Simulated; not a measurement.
# Ru8Sb8, PBE: a self-consistent calculation at fixed positions

Program: an electronic-structure code (development build), plane waves with its own PAW datasets. The cell is a slab in vacuum. It was generated, and needn't be a real material.

## Input

Lengths are in Å, energies in eV and positions fractional. Keys for the starting density, mixing and convergence are left out.

```yaml
crystal:
  lattice:
    - [6.002646, 0.0, 0.0]
    - [0.127415, -6.57456, 0.0]
    - [0.0, 0.0, 18.753762]
  atoms:
    - { symbol: Ru, position: [0.985335, 0.186927, 0.146112] }
    - { symbol: Ru, position: [0.991335, 0.203049, 0.359799] }
    - { symbol: Ru, position: [0.478902, 0.694504, 0.050994] }
    - { symbol: Ru, position: [0.448497, 0.706499, 0.250986] }
    - { symbol: Ru, position: [0.473538, 0.289471, 0.15365] }
    - { symbol: Ru, position: [0.460833, 0.299612, 0.356868] }
    - { symbol: Ru, position: [0.974301, 0.768191, 0.057089] }
    - { symbol: Ru, position: [0.950052, 0.813588, 0.250096] }
    - { symbol: Sb, position: [0.181731, 0.564386, 0.153552] }
    - { symbol: Sb, position: [0.188138, 0.593837, 0.352091] }
    - { symbol: Sb, position: [0.295139, 0.075636, 0.053831] }
    - { symbol: Sb, position: [0.302185, 0.072365, 0.262364] }
    - { symbol: Sb, position: [0.699889, 0.927844, 0.161885] }
    - { symbol: Sb, position: [0.669466, 0.924988, 0.351729] }
    - { symbol: Sb, position: [0.784742, 0.43336, 0.055965] }
    - { symbol: Sb, position: [0.754545, 0.418585, 0.25112] }
kpoints:
  mp_grid: { grid: [3, 3, 1], shift: [0.0, 0.0, 0.0] }
magnetization:
  spin_polarized: false
scf:
  occupations: { method: fermi_dirac }
  lower_state_search: "off"
hamiltonian:
  pseudopotentials: { kind: paw }
  xc: pbe
basis:
  ecutwfc: 420
```

## Result

- Free energy: -98897.4425 eV per cell, -6181.0902 eV per atom (its zero depends on the PAW datasets)
- Energy extrapolated to zero smearing: -98897.1443 eV per cell
- Valence electrons: 248
- k-points at the start of the run: 5
- Spin: not polarised

Electrons near each atom are the smooth valence density's integral over a sphere (radii in Å: Ru 1.40, Sb 1.40). The spheres may overlap, only waves up to 11 Å⁻¹ are summed, and the values aren't ionic charges.

| Atom | Electrons |
|---|---|
| Ru 1 | 15.28 |
| Ru 2 | 14.89 |
| Ru 3 | 14.99 |
| Ru 4 | 15.41 |
| Ru 5 | 15.36 |
| Ru 6 | 15.13 |
| Ru 7 | 15.10 |
| Ru 8 | 15.35 |
| Sb 9 | 13.38 |
| Sb 10 | 13.20 |
| Sb 11 | 13.17 |
| Sb 12 | 13.36 |
| Sb 13 | 13.50 |
| Sb 14 | 13.18 |
| Sb 15 | 13.31 |
| Sb 16 | 13.20 |

Long-wave Fourier components of the smooth valence density, as its integral over the cell times exp(-iG·r), in electrons:

| h k l | d, Å | Re | Im |
|---|---|---|---|
| 0 0 1 | 18.754 | 53.4 | -180 |
| 0 0 2 | 9.377 | -47.8 | -32.3 |
| 0 1 0 | 6.575 | 0.78 | 0.91 |
| 0 0 3 | 6.251 | 28.7 | -27.2 |
| 0 1 1 | 6.204 | -6.93 | 12.1 |
| 0 1 -1 | 6.204 | -0.68 | 17.7 |
| 1 0 0 | 6.002 | -4.05 | -2.68 |
| 1 0 1 | 5.716 | -0.39 | 6.21 |
| 1 0 -1 | 5.716 | 2.93 | -1.00 |
| 0 1 2 | 5.383 | 3.15 | 6.59 |
| 0 1 -2 | 5.383 | -14.4 | 0.64 |
| 1 0 2 | 5.055 | 8.48 | -4.27 |
| 1 0 -2 | 5.055 | -0.59 | 3.07 |
| 0 0 4 | 4.688 | -21.4 | -43.8 |

This state isn't known to be the ground state.
